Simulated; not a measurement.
# BaO3Ti, HSE06: a self-consistent calculation at fixed positions

Program: an electronic-structure code (development build), plane waves with its own PAW datasets. The cell matches entry 4124842 of the Crystallography Open Database, at 1.045 times its volume per atom.

## Input

Lengths are in Å, energies in eV and positions fractional. Keys for the starting density, mixing and convergence are left out.

```yaml
crystal:
  lattice:
    - [4.09269539, 0.0, 0.0]
    - [0.0, 4.09269539, 0.0]
    - [0.0, 0.0, 4.09269539]
  atoms:
    - { symbol: Ba, position: [0.0, 0.0, 0.0], spin: 0.0 }
    - { symbol: O, position: [0.5, 0.5, 0.0], spin: 0.0 }
    - { symbol: O, position: [0.0, 0.5, 0.5], spin: 0.0 }
    - { symbol: O, position: [0.5, 0.0, 0.5], spin: 0.0 }
    - { symbol: Ti, position: [0.5, 0.5, 0.5], spin: 1.0 }
kpoints:
  mp_grid: { grid: [3, 3, 3], shift: [0, 0, 0] }
magnetization:
  spin_polarized: true
scf:
  occupations: { method: fermi_dirac }
hamiltonian:
  pseudopotentials: { kind: paw }
  xc: hse06
basis:
  ecutwfc: 420
```

## Result

The hybrid ran on the mesh above. Its free energy and density were then corrected to a 5×5×5 mesh, by adding the change that a PBE run showed between the two meshes.

- Free energy: -10163.2135 eV per cell, -2032.6427 eV per atom (its zero depends on the PAW datasets)
- Valence electrons: 40
- k-points at the start of the run: 4
- Spin: collinear, with every site's spin moment under 0.01 μB

Electrons near each atom are the smooth valence density's integral over a sphere (radii in Å: Ba 1.40, O 0.95, Ti 1.40). The spheres may overlap, only waves up to 11 Å⁻¹ are summed, and the values aren't ionic charges.

| Atom | Electrons |
|---|---|
| Ba 1 | 7.39 |
| O 2 | 5.70 |
| O 3 | 5.70 |
| O 4 | 5.70 |
| Ti 5 | 11.25 |

Long-wave Fourier components of the smooth valence density, as its integral over the cell times exp(-iG·r), in electrons:

| h k l | d, Å | Re | Im |
|---|---|---|---|
| 0 0 1 | 4.093 | -8.48 | 0.00 |
| 0 1 0 | 4.093 | -8.48 | 0.00 |
| 1 0 0 | 4.093 | -8.48 | 0.00 |
| 0 1 1 | 2.894 | 5.60 | 0.00 |
| 0 1 -1 | 2.894 | 5.60 | 0.00 |
| 1 0 1 | 2.894 | 5.60 | 0.00 |
| 1 0 -1 | 2.894 | 5.60 | 0.00 |
| 1 1 0 | 2.894 | 5.60 | 0.00 |
| 1 -1 0 | 2.894 | 5.60 | 0.00 |
| 1 1 1 | 2.363 | 7.41 | 0.00 |
| 1 1 -1 | 2.363 | 7.41 | 0.00 |
| 1 -1 1 | 2.363 | 7.41 | 0.00 |
| 1 -1 -1 | 2.363 | 7.41 | 0.00 |
| 0 0 2 | 2.046 | 15.3 | 0.00 |

This state isn't known to be the ground state. A hybrid can settle in a wrong state on a partly filled d or f shell, so these values are doubtful.
